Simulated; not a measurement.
# NiZn11F24, r2SCAN +U: a self-consistent calculation at fixed positions

Program: an electronic-structure code (development build), plane waves with its own PAW datasets. The cell is a crystal's, with a point defect. It was generated, and needn't be a real material.

## Input

Lengths are in Å, energies in eV and positions fractional. Keys for the starting density, mixing and convergence are left out.

```yaml
crystal:
  lattice:
    - [4.76366199, 4.76366199, 0.0]
    - [-4.76366199, 4.76366199, 0.0]
    - [0.0, 0.0, 9.43205074]
  atoms:
    - { symbol: Ni, position: [0.0, 0.0, 0.0], spin: 3.0 }
    - { symbol: Zn, position: [0.0, 0.0, 0.333333333] }
    - { symbol: Zn, position: [0.0, 0.0, 0.666666667] }
    - { symbol: Zn, position: [0.5, 0.5, 0.0] }
    - { symbol: Zn, position: [0.5, 0.5, 0.333333333] }
    - { symbol: Zn, position: [0.5, 0.5, 0.666666667] }
    - { symbol: Zn, position: [0.5, 0.0, 0.166666667] }
    - { symbol: Zn, position: [0.5, 0.0, 0.5] }
    - { symbol: Zn, position: [0.5, 0.0, 0.833333333] }
    - { symbol: Zn, position: [0.0, 0.5, 0.166666667] }
    - { symbol: Zn, position: [0.0, 0.5, 0.5] }
    - { symbol: Zn, position: [0.0, 0.5, 0.833333333] }
    - { symbol: F, position: [0.304, 0.0, 0.0] }
    - { symbol: F, position: [0.304, 0.0, 0.333333333] }
    - { symbol: F, position: [0.304, 0.0, 0.666666667] }
    - { symbol: F, position: [0.804, 0.5, 0.0] }
    - { symbol: F, position: [0.804, 0.5, 0.333333333] }
    - { symbol: F, position: [0.804, 0.5, 0.666666667] }
    - { symbol: F, position: [0.696, 0.0, 0.0] }
    - { symbol: F, position: [0.696, 0.0, 0.333333333] }
    - { symbol: F, position: [0.696, 0.0, 0.666666667] }
    - { symbol: F, position: [0.196, 0.5, 0.0] }
    - { symbol: F, position: [0.196, 0.5, 0.333333333] }
    - { symbol: F, position: [0.196, 0.5, 0.666666667] }
    - { symbol: F, position: [0.5, 0.696, 0.166666667] }
    - { symbol: F, position: [0.5, 0.696, 0.5] }
    - { symbol: F, position: [0.5, 0.696, 0.833333333] }
    - { symbol: F, position: [0.0, 0.196, 0.166666667] }
    - { symbol: F, position: [0.0, 0.196, 0.5] }
    - { symbol: F, position: [0.0, 0.196, 0.833333333] }
    - { symbol: F, position: [0.5, 0.304, 0.166666667] }
    - { symbol: F, position: [0.5, 0.304, 0.5] }
    - { symbol: F, position: [0.5, 0.304, 0.833333333] }
    - { symbol: F, position: [0.0, 0.804, 0.166666667] }
    - { symbol: F, position: [0.0, 0.804, 0.5] }
    - { symbol: F, position: [0.0, 0.804, 0.833333333] }
kpoints:
  mp_grid: { grid: [3, 3, 2], shift: [0.5, 0.5, 0.5] }
magnetization:
  spin_polarized: true
scf:
  occupations: { method: fermi_dirac }
hamiltonian:
  pseudopotentials: { kind: paw }
  xc: r2scan
  hubbard:
    projectors: all-electron-ortho-atomic
    sites: [{ species: Ni, l: d, u_eff: 5.67 }]
basis:
  ecutwfc: 500
total_charge: 1
```

## Result

- Free energy: -61886.7334 eV per cell, -1719.0759 eV per atom (its zero depends on the PAW datasets)
- Energy extrapolated to zero smearing: -61886.5733 eV per cell
- Valence electrons: 317
- k-points at the start of the run: 4
- Spin: collinear

Electrons near each atom are the smooth valence density's integral over a sphere (radii in Å: Ni 1.38, Zn 1.40, F 0.96). The spheres may overlap, only waves up to 11 Å⁻¹ are summed, and the values aren't ionic charges. The spin moments are the program's own, from other spheres that don't overlap.

| Atom | Electrons | Spin moment, μB |
|---|---|---|
| Ni 1 | 17.26 | 1.80 |
| Zn 2 | 11.40 | 0.00 |
| Zn 3 | 11.40 | 0.00 |
| Zn 4 | 11.40 | 0.00 |
| Zn 5 | 11.40 | 0.00 |
| Zn 6 | 11.40 | 0.00 |
| Zn 7 | 11.40 | 0.00 |
| Zn 8 | 11.40 | 0.00 |
| Zn 9 | 11.40 | 0.00 |
| Zn 10 | 11.40 | -0.01 |
| Zn 11 | 11.40 | 0.00 |
| Zn 12 | 11.40 | -0.01 |
| F 13 | 6.76 | 0.01 |
| F 14 | 6.75 | 0.00 |
| F 15 | 6.75 | 0.00 |
| F 16 | 6.75 | 0.00 |
| F 17 | 6.75 | 0.00 |
| F 18 | 6.75 | 0.00 |
| F 19 | 6.76 | 0.01 |
| F 20 | 6.75 | 0.00 |
| F 21 | 6.75 | 0.00 |
| F 22 | 6.75 | 0.00 |
| F 23 | 6.75 | 0.00 |
| F 24 | 6.75 | 0.00 |
| F 25 | 6.75 | 0.00 |
| F 26 | 6.75 | 0.00 |
| F 27 | 6.75 | 0.00 |
| F 28 | 6.75 | 0.01 |
| F 29 | 6.75 | 0.00 |
| F 30 | 6.75 | 0.01 |
| F 31 | 6.75 | 0.00 |
| F 32 | 6.75 | 0.00 |
| F 33 | 6.75 | 0.00 |
| F 34 | 6.75 | 0.01 |
| F 35 | 6.75 | 0.00 |
| F 36 | 6.75 | 0.01 |

Eigenvalues of the Hubbard occupation matrices (spin up; spin down):

- Ni 1 3d: 0.99 1.00 1.00 1.00 1.00; 0.07 0.07 1.00 1.00 1.00

Long-wave Fourier components of the smooth valence density, as its integral over the cell times exp(-iG·r), in electrons:

| h k l | d, Å | Re | Im |
|---|---|---|---|
| 0 0 1 | 9.432 | 5.91 | 0.00 |
| 0 1 0 | 6.737 | 5.80 | 0.00 |
| 1 0 0 | 6.737 | 5.80 | 0.00 |
| 0 1 1 | 5.482 | 5.70 | 0.00 |
| 0 1 -1 | 5.482 | 5.70 | 0.00 |
| 1 0 1 | 5.482 | 5.69 | 0.00 |
| 1 0 -1 | 5.482 | 5.69 | 0.00 |
| 1 1 0 | 4.764 | 5.58 | 0.00 |
| 1 -1 0 | 4.764 | 5.58 | 0.00 |
| 0 0 2 | 4.716 | 5.58 | 0.00 |
| 1 1 1 | 4.252 | 5.48 | 0.00 |
| 1 1 -1 | 4.252 | 5.48 | 0.00 |
| 1 -1 1 | 4.252 | 5.48 | 0.00 |
| 1 -1 -1 | 4.252 | 5.48 | 0.00 |

This state isn't known to be the ground state.
